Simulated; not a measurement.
# Tm4Pb2Pd4, PBE: a self-consistent calculation at fixed positions

Program: an electronic-structure code (development build), plane waves with its own PAW datasets. The cell is strained, with displaced atoms. It was generated, and needn't be a real material.

## Input

Lengths are in Å, energies in eV and positions fractional. Keys for the starting density, mixing and convergence are left out.

```yaml
crystal:
  lattice:
    - [7.719119, -0.013468, -0.046783]
    - [-0.013468, 7.940105, 0.023571]
    - [-0.021806, 0.010986, 3.656848]
  atoms:
    - { symbol: Tm, position: [0.175853, 0.672726, 0.48627] }
    - { symbol: Tm, position: [0.325466, 0.164045, 0.474806] }
    - { symbol: Tm, position: [0.832467, 0.323872, 0.49382] }
    - { symbol: Tm, position: [0.66413, 0.817132, 0.507682] }
    - { symbol: Pb, position: [0.994882, 0.004369, 0.001495] }
    - { symbol: Pb, position: [0.498729, 0.49088, 0.981375] }
    - { symbol: Pd, position: [0.365486, 0.870212, 0.991599] }
    - { symbol: Pd, position: [0.12266, 0.357637, 0.014298] }
    - { symbol: Pd, position: [0.617795, 0.13635, 0.007288] }
    - { symbol: Pd, position: [0.869391, 0.61771, 0.019277] }
kpoints:
  mp_grid: { grid: [3, 3, 5], shift: [0.0, 0.5, 0.5] }
magnetization:
  spin_polarized: false
scf:
  occupations: { method: fermi_dirac }
  lower_state_search: "off"
hamiltonian:
  pseudopotentials: { kind: paw }
  xc: pbe
basis:
  ecutwfc: 420
```

## Result

- Free energy: -103357.0345 eV per cell, -10335.7034 eV per atom (its zero depends on the PAW datasets)
- Energy extrapolated to zero smearing: -103356.2331 eV per cell
- Valence electrons: 192
- k-points at the start of the run: 23
- Spin: not polarised

Electrons near each atom are the smooth valence density's integral over a sphere (radii in Å: Tm 1.40, Pb 1.40, Pd 1.40). The spheres may overlap, only waves up to 11 Å⁻¹ are summed, and the values aren't ionic charges.

| Atom | Electrons |
|---|---|
| Tm 1 | 20.91 |
| Tm 2 | 20.95 |
| Tm 3 | 20.95 |
| Tm 4 | 20.90 |
| Pb 5 | 12.06 |
| Pb 6 | 12.06 |
| Pd 7 | 17.35 |
| Pd 8 | 17.36 |
| Pd 9 | 17.34 |
| Pd 10 | 17.32 |

Long-wave Fourier components of the smooth valence density, as its integral over the cell times exp(-iG·r), in electrons:

| h k l | d, Å | Re | Im |
|---|---|---|---|
| 0 1 0 | 7.940 | -0.20 | -2.36 |
| 1 0 0 | 7.719 | -0.60 | -1.55 |
| 1 -1 0 | 5.544 | -25.4 | -1.37 |
| 1 1 0 | 5.525 | -24.0 | -6.41 |
| 0 2 0 | 3.970 | -27.1 | -2.49 |
| 2 0 0 | 3.859 | -20.8 | 0.50 |
| 0 0 1 | 3.657 | 1.76 | -5.87 |
| 1 -2 0 | 3.535 | 12.9 | -0.95 |
| 1 2 0 | 3.526 | -11.2 | 0.01 |
| 2 -1 0 | 3.476 | -12.4 | 3.83 |
| 2 1 0 | 3.466 | 13.2 | -3.57 |
| 0 1 1 | 3.329 | -3.26 | -2.46 |
| 1 0 -1 | 3.320 | 2.83 | 3.51 |
| 0 1 -1 | 3.314 | 2.79 | -4.06 |

This state isn't known to be the ground state.
